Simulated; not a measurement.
# Br6Cr2Cs2, RPBE with spin-orbit coupling: a self-consistent calculation at fixed positions

Program: an electronic-structure code (development build), plane waves with its own PAW datasets. The cell is strained, with displaced atoms. It was generated, and needn't be a real material.

## Input

Lengths are in Å, energies in eV and positions fractional. Keys for the starting density, mixing and convergence are left out.

```yaml
crystal:
  lattice:
    - [3.495876, 6.492495, -0.049324]
    - [-3.894581, 6.722687, 0.043796]
    - [-0.079842, -0.002737, 6.380069]
  atoms:
    - { symbol: Br, position: [0.172151, 0.684097, 0.293579] }
    - { symbol: Br, position: [0.33708, 0.840032, 0.785698] }
    - { symbol: Br, position: [0.160207, 0.195828, 0.253921] }
    - { symbol: Br, position: [0.853584, 0.339168, 0.758253] }
    - { symbol: Br, position: [0.700882, 0.135731, 0.263899] }
    - { symbol: Br, position: [0.854898, 0.838055, 0.752248] }
    - { symbol: Cr, position: [0.010716, 0.948281, 0.00489] }
    - { symbol: Cr, position: [0.01365, 0.013978, 0.506082] }
    - { symbol: Cs, position: [0.3455, 0.334197, 0.75737] }
    - { symbol: Cs, position: [0.655721, 0.69113, 0.247591] }
kpoints:
  mp_grid: { grid: [3, 3, 3], shift: [0.0, 0.5, 0.0] }
magnetization:
  noncollinear: true
  spin_orbit: true
scf:
  occupations: { method: fermi_dirac, width: 0.0175 }
hamiltonian:
  pseudopotentials: { kind: paw_fr }
  xc: rpbe
basis:
  ecutwfc: 420
```

## Result

- Free energy: -34879.9874 eV per cell, -3487.9987 eV per atom (its zero depends on the PAW datasets)
- Energy extrapolated to zero smearing: -34879.9719 eV per cell
- Valence electrons: 88
- k-points at the start of the run: 14
- Spin: spinor wavefunctions, with every site's spin moment under 0.01 μB

Electrons near each atom are the smooth valence density's integral over a sphere (radii in Å: Br 1.40, Cr 1.40, Cs 1.40). The spheres may overlap, only waves up to 11 Å⁻¹ are summed, and the values aren't ionic charges.

| Atom | Electrons |
|---|---|
| Br 1 | 6.15 |
| Br 2 | 6.13 |
| Br 3 | 6.08 |
| Br 4 | 6.08 |
| Br 5 | 6.15 |
| Br 6 | 6.17 |
| Cr 7 | 13.12 |
| Cr 8 | 13.02 |
| Cs 9 | 6.70 |
| Cs 10 | 6.71 |

Long-wave Fourier components of the smooth valence density, as its integral over the cell times exp(-iG·r), in electrons:

| h k l | d, Å | Re | Im |
|---|---|---|---|
| 0 1 0 | 6.615 | 25.2 | 3.71 |
| 1 1 0 | 6.598 | 23.4 | 1.26 |
| 0 0 1 | 6.378 | -0.13 | 0.17 |
| 1 0 0 | 6.278 | 25.5 | -2.14 |
| 0 1 1 | 4.642 | 1.93 | 3.43 |
| 1 1 -1 | 4.591 | 0.16 | 2.01 |
| 1 1 1 | 4.581 | -1.69 | 3.31 |
| 0 1 -1 | 4.543 | -1.90 | 5.68 |
| 1 0 -1 | 4.525 | -2.68 | 0.09 |
| 1 0 1 | 4.425 | 0.49 | 0.43 |
| 1 2 0 | 3.884 | 20.1 | 6.11 |
| 1 -1 0 | 3.689 | 20.8 | -1.39 |
| 2 1 0 | 3.680 | 20.9 | -0.33 |
| 1 2 1 | 3.335 | 1.31 | 7.57 |

This state isn't known to be the ground state.
